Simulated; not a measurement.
# SnMn2Na3O6, PBE +U: a self-consistent calculation at fixed positions

Program: an electronic-structure code (development build), plane waves with its own PAW datasets. The cell is a known structure type with other elements put in, then strained and with its atoms displaced. It was generated, and needn't be a real material.

## Input

Lengths are in Å, energies in eV and positions fractional. Keys for the starting density, mixing and convergence are left out.

```yaml
crystal:
  lattice:
    - [2.724623, 4.768167, 0.014107]
    - [2.744198, -4.779498, -0.013013]
    - [1.849707, -0.019276, -5.402561]
  atoms:
    - { symbol: Sn, position: [0.974021, 0.967508, 0.983969] }
    - { symbol: Mn, position: [0.702461, 0.337498, 0.967782] }
    - { symbol: Mn, position: [0.321294, 0.632613, 0.978655] }
    - { symbol: Na, position: [0.502928, 0.503549, 0.484915] }
    - { symbol: Na, position: [0.86338, 0.182756, 0.467351] }
    - { symbol: Na, position: [0.205443, 0.875155, 0.47302] }
    - { symbol: O, position: [0.649251, 0.943716, 0.181108] }
    - { symbol: O, position: [0.10542, 0.420479, 0.792344] }
    - { symbol: O, position: [0.374518, 0.0581, 0.791987] }
    - { symbol: O, position: [0.957103, 0.618359, 0.170957] }
    - { symbol: O, position: [0.735616, 0.764767, 0.777249] }
    - { symbol: O, position: [0.207861, 0.203011, 0.195966] }
kpoints:
  mp_grid: { grid: [4, 4, 4], shift: [0.0, 0.0, 0.0] }
magnetization:
  spin_polarized: true
scf:
  occupations: { method: fermi_dirac, width: 0.1439 }
hamiltonian:
  pseudopotentials: { kind: paw }
  xc: pbe
  hubbard:
    projectors: all-electron-ortho-atomic
    sites: [{ species: Mn, l: d, u_eff: 1.7 }]
basis:
  ecutwfc: 420
```

## Result

- Free energy: -21687.2819 eV per cell, -1807.2735 eV per atom (its zero depends on the PAW datasets)
- Energy extrapolated to zero smearing: -21687.1997 eV per cell
- Valence electrons: 107
- k-points at the start of the run: 36
- Spin: collinear
- Total spin moment of the cell: about -0.8 μB

Electrons near each atom are the smooth valence density's integral over a sphere (radii in Å: Sn 1.40, Mn 1.40, Na 1.40, O 0.95). The spheres may overlap, only waves up to 11 Å⁻¹ are summed, and the values aren't ionic charges. The spin moments are the program's own, from other spheres that don't overlap.

| Atom | Electrons | Spin moment, μB |
|---|---|---|
| Sn 1 | 13.24 | 0.00 |
| Mn 2 | 14.21 | -3.96 |
| Mn 3 | 14.68 | 3.23 |
| Na 4 | 8.41 | 0.00 |
| Na 5 | 8.51 | 0.00 |
| Na 6 | 8.48 | 0.00 |
| O 7 | 5.76 | -0.06 |
| O 8 | 5.75 | -0.03 |
| O 9 | 5.68 | 0.01 |
| O 10 | 5.74 | -0.03 |
| O 11 | 5.74 | -0.01 |
| O 12 | 5.70 | 0.02 |

Long-wave Fourier components of the smooth valence density, as its integral over the cell times exp(-iG·r), in electrons:

| h k l | d, Å | Re | Im |
|---|---|---|---|
| 0 0 1 | 5.403 | 24.2 | 2.76 |
| 1 -1 0 | 4.774 | 0.56 | 3.41 |
| 0 1 0 | 4.553 | 0.03 | 0.48 |
| 1 0 0 | 4.545 | 4.21 | -0.26 |
| 0 1 1 | 4.113 | -4.99 | -1.34 |
| 1 0 1 | 4.092 | 4.23 | -0.72 |
| 1 -1 -1 | 3.588 | -3.77 | 2.36 |
| 1 -1 1 | 3.567 | -3.28 | 0.71 |
| 1 0 -1 | 3.077 | 1.88 | 6.63 |
| 0 1 -1 | 3.073 | -3.55 | 5.64 |
| 1 -2 0 | 2.713 | 8.34 | -8.88 |
| 2 -1 0 | 2.708 | 2.58 | 0.15 |
| 0 0 2 | 2.701 | 23.9 | 9.98 |
| 1 1 1 | 2.698 | 1.63 | 7.99 |

This state isn't known to be the ground state.
